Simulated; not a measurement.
# MnS, HSE06: a self-consistent calculation at fixed positions

Program: an electronic-structure code (development build), plane waves with its own PAW datasets. The cell is strained, with displaced atoms. It was generated, and needn't be a real material.

## Input

Lengths are in Å, energies in eV and positions fractional. Keys for the starting density, mixing and convergence are left out.

```yaml
crystal:
  lattice:
    - [0.021333, 2.811816, 2.77819]
    - [2.811349, 0.024106, 2.775417]
    - [2.819666, 2.81736, 0.015789]
  atoms:
    - { symbol: Mn, position: [0.051971, 0.966689, 0.978562], spin: 4.5 }
    - { symbol: S, position: [0.256709, 0.222121, 0.257314], spin: 0.0 }
kpoints:
  mp_grid: { grid: [3, 3, 3], shift: [0, 0, 0] }
magnetization:
  spin_polarized: true
scf:
  occupations: { method: methfessel_paxton, width: 0.03 }
hamiltonian:
  pseudopotentials: { kind: paw }
  xc: hse06
basis:
  ecutwfc: 420
```

## Result

The hybrid ran on the mesh above. Its free energy and density were then corrected to a 6×6×6 mesh, by adding the change that a PBE run showed between the two meshes.

- Free energy: -4802.7586 eV per cell, -2401.3793 eV per atom (its zero depends on the PAW datasets)
- Valence electrons: 21
- k-points at the start of the run: 14
- Spin: collinear
- Total spin moment of the cell: about 5.1 μB

Electrons near each atom are the smooth valence density's integral over a sphere (radii in Å: Mn 1.40, S 1.32). The spheres may overlap, only waves up to 11 Å⁻¹ are summed, and the values aren't ionic charges. The spin moments are the program's own, from other spheres that don't overlap.

| Atom | Electrons | Spin moment, μB |
|---|---|---|
| Mn 1 | 14.06 | 4.28 |
| S 2 | 5.55 | 0.09 |

Long-wave Fourier components of the smooth valence density, as its integral over the cell times exp(-iG·r), in electrons:

| h k l | d, Å | Re | Im |
|---|---|---|---|
| 1 1 1 | 3.247 | 10.5 | 3.26 |
| 0 0 1 | 3.223 | 10.5 | -1.61 |
| 1 0 0 | 3.215 | 9.99 | -6.46 |
| 0 1 0 | 3.210 | 11.0 | -0.77 |
| 0 1 1 | 2.805 | 6.99 | 3.05 |
| 1 0 1 | 2.802 | 7.38 | -1.68 |
| 1 1 0 | 2.769 | 7.49 | -1.46 |
| 1 1 2 | 1.993 | 8.23 | 1.18 |
| 2 1 1 | 1.976 | 7.89 | -2.26 |
| 1 2 1 | 1.975 | 8.01 | 1.87 |
| 1 -1 0 | 1.972 | 7.16 | -3.99 |
| 1 0 -1 | 1.966 | 7.40 | -3.33 |
| 0 1 -1 | 1.963 | 8.11 | 0.71 |
| 1 2 2 | 1.697 | 5.91 | 2.05 |

This state isn't known to be the ground state.
